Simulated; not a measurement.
# Cs2Ni2Cl5, B3LYP5: a self-consistent calculation at fixed positions

Program: an electronic-structure code (development build), plane waves with its own PAW datasets. The cell is a crystal's, with a point defect. It was generated, and needn't be a real material.

## Input

Lengths are in Å, energies in eV and positions fractional. Keys for the starting density, mixing and convergence are left out.

```yaml
crystal:
  lattice:
    - [6.919701, 0.013654, -0.051745]
    - [-3.448026, 5.943353, -0.126618]
    - [-0.043349, -0.147511, 5.826214]
  atoms:
    - { symbol: Cs, position: [0.336974, 0.67115, 0.771761] }
    - { symbol: Cs, position: [0.665571, 0.362334, 0.28024] }
    - { symbol: Ni, position: [0.010718, 0.030799, 0.029207] }
    - { symbol: Ni, position: [0.003809, 0.980916, 0.482634] }
    - { symbol: Cl, position: [0.155605, 0.330575, 0.250049] }
    - { symbol: Cl, position: [0.86579, 0.148661, 0.741053] }
    - { symbol: Cl, position: [0.697208, 0.83221, 0.271805] }
    - { symbol: Cl, position: [0.794322, 0.64234, 0.763804] }
    - { symbol: Cl, position: [0.341403, 0.201115, 0.782486] }
kpoints:
  mp_grid: { grid: [2, 2, 2], shift: [0, 0, 0] }
magnetization:
  spin_polarized: false
scf:
  occupations: { method: fermi_dirac }
hamiltonian:
  pseudopotentials: { kind: paw }
  xc: b3lyp5
basis:
  ecutwfc: 420
```

## Result

The hybrid ran on the mesh above. Its free energy and density were then corrected to a 3×3×3 mesh, by adding the change that a BLYP run showed between the two meshes.

- Free energy: -28471.0754 eV per cell, -3163.4528 eV per atom (its zero depends on the PAW datasets)
- Valence electrons: 89
- k-points at the start of the run: 8
- Spin: not polarised

Electrons near each atom are the smooth valence density's integral over a sphere (radii in Å: Cs 1.40, Ni 1.38, Cl 1.28). The spheres may overlap, only waves up to 11 Å⁻¹ are summed, and the values aren't ionic charges.

| Atom | Electrons |
|---|---|
| Cs 1 | 6.72 |
| Cs 2 | 6.72 |
| Ni 3 | 17.51 |
| Ni 4 | 17.39 |
| Cl 5 | 6.32 |
| Cl 6 | 6.32 |
| Cl 7 | 6.32 |
| Cl 8 | 6.23 |
| Cl 9 | 6.23 |

Long-wave Fourier components of the smooth valence density, as its integral over the cell times exp(-iG·r), in electrons:

| h k l | d, Å | Re | Im |
|---|---|---|---|
| 1 0 0 | 5.989 | 30.1 | 4.56 |
| 1 -1 0 | 5.971 | 39.9 | 5.31 |
| 0 1 0 | 5.944 | 26.9 | -6.38 |
| 0 0 1 | 5.820 | 0.07 | 1.27 |
| 0 1 -1 | 4.269 | 3.22 | -2.13 |
| 1 0 -1 | 4.256 | -4.80 | 0.33 |
| 1 -1 1 | 4.195 | 2.66 | -2.39 |
| 1 -1 -1 | 4.141 | -2.06 | 9.54 |
| 1 0 1 | 4.096 | 3.59 | -7.00 |
| 0 1 1 | 4.057 | -4.04 | -6.70 |
| 2 -1 0 | 3.459 | 32.6 | 4.22 |
| 1 1 0 | 3.444 | 23.7 | -3.69 |
| 1 -2 0 | 3.434 | 30.5 | 4.80 |
| 1 1 -1 | 3.033 | -1.67 | -4.72 |

This state isn't known to be the ground state.
